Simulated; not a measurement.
# B2Ir3Lu, r2SCAN: a self-consistent calculation at fixed positions

Program: an electronic-structure code (development build), plane waves with its own PAW datasets. The cell is a known structure type with other elements put in, at an estimated volume. It was generated, and needn't be a real material.

## Input

Lengths are in Å, energies in eV and positions fractional. Keys for the starting density, mixing and convergence are left out.

```yaml
crystal:
  lattice:
    - [5.56811323, 0.0, 0.0]
    - [-2.78405662, 4.82212878, 0.0]
    - [0.0, 0.0, 3.12753358]
  atoms:
    - { symbol: B, position: [0.3333, 0.6667, 0.0] }
    - { symbol: B, position: [0.6666, 0.3333, 0.0] }
    - { symbol: Ir, position: [0.5, 0.0, 0.5] }
    - { symbol: Ir, position: [0.5, 0.5, 0.5] }
    - { symbol: Ir, position: [0.0, 0.5, 0.5] }
    - { symbol: Lu, position: [0.0, 0.0, 0.0] }
kpoints:
  mp_grid: { grid: [4, 4, 6], shift: [0.0, 0.0, 0.0] }
magnetization:
  spin_polarized: false
scf:
  occupations: { method: fermi_dirac }
  lower_state_search: "off"
hamiltonian:
  pseudopotentials: { kind: paw }
  xc: r2scan
basis:
  ecutwfc: 500
```

## Result

- Free energy: -50907.1329 eV per cell, -8484.5222 eV per atom (its zero depends on the PAW datasets)
- Energy extrapolated to zero smearing: -50907.0947 eV per cell
- Valence electrons: 82
- k-points at the start of the run: 28
- Spin: not polarised

Electrons near each atom are the smooth valence density's integral over a sphere (radii in Å: B 1.15, Ir 1.40, Lu 1.40). The spheres may overlap, only waves up to 11 Å⁻¹ are summed, and the values aren't ionic charges.

| Atom | Electrons |
|---|---|
| B 1 | 3.04 |
| B 2 | 3.04 |
| Ir 3 | 16.24 |
| Ir 4 | 16.24 |
| Ir 5 | 16.24 |
| Lu 6 | 22.78 |

Long-wave Fourier components of the smooth valence density, as the integral over the cell of the density times exp(-iG·r), in electrons:

| h k l | d, Å | Re | Im |
|---|---|---|---|
| 0 1 0 | 4.822 | 5.22 | 0.00 |
| 1 0 0 | 4.822 | 5.22 | 0.00 |
| 1 -1 0 | 4.822 | 5.22 | 0.00 |
| 0 0 1 | 3.127 | -10.7 | 0.00 |
| 1 1 0 | 2.784 | 9.30 | 0.00 |
| 1 -2 0 | 2.784 | 9.30 | 0.00 |
| 2 -1 0 | 2.784 | 9.30 | 0.00 |
| 0 1 1 | 2.624 | 23.3 | 0.00 |
| 0 1 -1 | 2.624 | 23.3 | 0.00 |
| 1 0 1 | 2.624 | 23.3 | 0.00 |
| 1 0 -1 | 2.624 | 23.3 | 0.00 |
| 1 -1 1 | 2.624 | 23.3 | 0.00 |
| 1 -1 -1 | 2.624 | 23.3 | 0.00 |
| 0 2 0 | 2.411 | 36.9 | 0.00 |

This state isn't known to be the ground state.
